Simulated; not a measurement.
# Pr4Au2P4O2, PBE: a self-consistent calculation at fixed positions

Program: an electronic-structure code (development build), plane waves with its own PAW datasets. The cell is strained, with displaced atoms. It was generated, and needn't be a real material.

## Input

Lengths are in Å, energies in eV and positions fractional. Keys for the starting density, mixing and convergence are left out.

```yaml
crystal:
  lattice:
    - [-0.07007, 4.136358, 0.004772]
    - [7.858105, -2.192783, 0.227915]
    - [-1.325418, 2.076595, -7.665017]
  atoms:
    - { symbol: Pr, position: [0.133157, 0.95193, 0.694708] }
    - { symbol: Pr, position: [0.872588, 0.051627, 0.315334] }
    - { symbol: Pr, position: [0.179787, 0.611119, 0.266124] }
    - { symbol: Pr, position: [0.830479, 0.388987, 0.731165] }
    - { symbol: Au, position: [0.408255, 0.699924, 0.879163] }
    - { symbol: Au, position: [0.587242, 0.30218, 0.12489] }
    - { symbol: P, position: [0.153968, 0.267472, 0.964221] }
    - { symbol: P, position: [0.849579, 0.723641, 0.031417] }
    - { symbol: P, position: [0.54252, 0.643059, 0.548385] }
    - { symbol: P, position: [0.446724, 0.352389, 0.451071] }
    - { symbol: O, position: [0.27651, 0.923977, 0.369738] }
    - { symbol: O, position: [0.715569, 0.077716, 0.632107] }
kpoints:
  mp_grid: { grid: [5, 3, 3], shift: [0.0, 0.5, 0.0] }
magnetization:
  spin_polarized: false
scf:
  occupations: { method: fermi_dirac }
  lower_state_search: "off"
hamiltonian:
  pseudopotentials: { kind: paw }
  xc: pbe
basis:
  ecutwfc: 420
```

## Result

- Free energy: -58207.5658 eV per cell, -4850.6305 eV per atom (its zero depends on the PAW datasets)
- Energy extrapolated to zero smearing: -58206.6787 eV per cell
- Valence electrons: 122
- k-points at the start of the run: 23
- Spin: not polarised

Electrons near each atom are the smooth valence density's integral over a sphere (radii in Å: Pr 1.40, Au 1.40, P 1.39, O 0.95). The spheres may overlap, only waves up to 11 Å⁻¹ are summed, and the values aren't ionic charges.

| Atom | Electrons |
|---|---|
| Pr 1 | 10.39 |
| Pr 2 | 10.40 |
| Pr 3 | 10.41 |
| Pr 4 | 10.42 |
| Au 5 | 18.07 |
| Au 6 | 18.05 |
| P 7 | 4.70 |
| P 8 | 4.74 |
| P 9 | 4.63 |
| P 10 | 4.65 |
| O 11 | 5.64 |
| O 12 | 5.65 |

Long-wave Fourier components of the smooth valence density, as its integral over the cell times exp(-iG·r), in electrons:

| h k l | d, Å | Re | Im |
|---|---|---|---|
| 0 1 0 | 7.673 | -3.20 | -0.33 |
| 0 0 1 | 7.626 | 6.86 | 0.07 |
| 0 1 -1 | 6.028 | -5.06 | 0.20 |
| 0 1 1 | 4.948 | -26.2 | 1.24 |
| 1 -1 1 | 3.939 | -9.67 | -1.01 |
| 1 0 0 | 3.884 | -10.5 | -1.02 |
| 1 -1 0 | 3.848 | -12.0 | -0.01 |
| 0 2 0 | 3.837 | -8.53 | -0.38 |
| 0 0 2 | 3.813 | -15.9 | 0.58 |
| 1 0 1 | 3.783 | -11.7 | 0.07 |
| 0 2 -1 | 3.732 | -24.4 | -0.24 |
| 0 1 -2 | 3.715 | 21.7 | -0.46 |
| 1 -2 1 | 3.279 | 33.4 | 0.26 |
| 1 -1 2 | 3.232 | -12.3 | 1.02 |

This state isn't known to be the ground state.
